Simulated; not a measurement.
# Ta3Se8Ga, PBE: a self-consistent calculation at fixed positions

Program: an electronic-structure code (development build), plane waves with its own PAW datasets. The cell is a crystal's, with a point defect. It was generated, and needn't be a real material.

## Input

Lengths are in Å, energies in eV and positions fractional. Keys for the starting density, mixing and convergence are left out.

```yaml
crystal:
  lattice:
    - [0.012694, 4.948624, 4.998911]
    - [5.075187, -0.039023, 5.050628]
    - [5.232337, 5.15749, -0.196173]
  atoms:
    - { symbol: Ta, position: [0.617738, 0.667061, 0.561356] }
    - { symbol: Ta, position: [0.631211, 0.577207, 0.20654] }
    - { symbol: Ta, position: [0.600238, 0.195718, 0.564724] }
    - { symbol: Se, position: [0.852678, 0.878687, 0.847231] }
    - { symbol: Se, position: [0.433729, 0.894083, 0.829571] }
    - { symbol: Se, position: [0.882732, 0.859672, 0.367275] }
    - { symbol: Se, position: [0.837064, 0.430271, 0.883107] }
    - { symbol: Se, position: [0.352765, 0.410688, 0.28343] }
    - { symbol: Se, position: [0.933523, 0.326923, 0.401547] }
    - { symbol: Se, position: [0.35642, 0.349609, 0.945227] }
    - { symbol: Se, position: [0.366298, 0.912586, 0.35411] }
    - { symbol: Ga, position: [0.954847, 0.965311, 0.054439] }
kpoints:
  mp_grid: { grid: [3, 3, 3], shift: [0.0, 0.5, 0.5] }
magnetization:
  spin_polarized: false
scf:
  occupations: { method: fermi_dirac }
  lower_state_search: "off"
hamiltonian:
  pseudopotentials: { kind: paw }
  xc: pbe
basis:
  ecutwfc: 420
```

## Result

- Free energy: -77333.8383 eV per cell, -6444.4865 eV per atom (its zero depends on the PAW datasets)
- Energy extrapolated to zero smearing: -77333.7266 eV per cell
- Valence electrons: 180
- k-points at the start of the run: 14
- Spin: not polarised

Electrons near each atom are the smooth valence density's integral over a sphere (radii in Å: Ta 1.40, Se 1.40, Ga 1.40). The spheres may overlap, only waves up to 11 Å⁻¹ are summed, and the values aren't ionic charges.

| Atom | Electrons |
|---|---|
| Ta 1 | 11.38 |
| Ta 2 | 11.36 |
| Ta 3 | 11.18 |
| Se 4 | 15.06 |
| Se 5 | 15.14 |
| Se 6 | 15.72 |
| Se 7 | 15.02 |
| Se 8 | 15.07 |
| Se 9 | 15.24 |
| Se 10 | 14.80 |
| Se 11 | 15.25 |
| Ga 12 | 12.62 |

Long-wave Fourier components of the smooth valence density, as its integral over the cell times exp(-iG·r), in electrons:

| h k l | d, Å | Re | Im |
|---|---|---|---|
| 0 0 1 | 6.122 | 0.25 | -11.5 |
| 0 1 0 | 5.878 | 2.82 | 5.89 |
| 1 1 1 | 5.817 | 4.32 | 1.45 |
| 1 0 0 | 5.796 | -12.8 | 24.2 |
| 0 1 1 | 5.144 | -4.36 | 8.90 |
| 1 1 0 | 5.117 | -3.13 | -3.20 |
| 1 0 1 | 5.066 | -5.16 | -11.2 |
| 0 1 -1 | 3.690 | 1.10 | -9.72 |
| 1 0 -1 | 3.678 | 19.1 | -0.96 |
| 1 1 2 | 3.669 | 13.0 | -13.3 |
| 1 2 1 | 3.580 | 3.78 | 9.62 |
| 1 -1 0 | 3.553 | 22.3 | 0.35 |
| 2 1 1 | 3.517 | 23.3 | 4.23 |
| 0 1 2 | 3.162 | -1.33 | -9.08 |

This state isn't known to be the ground state.
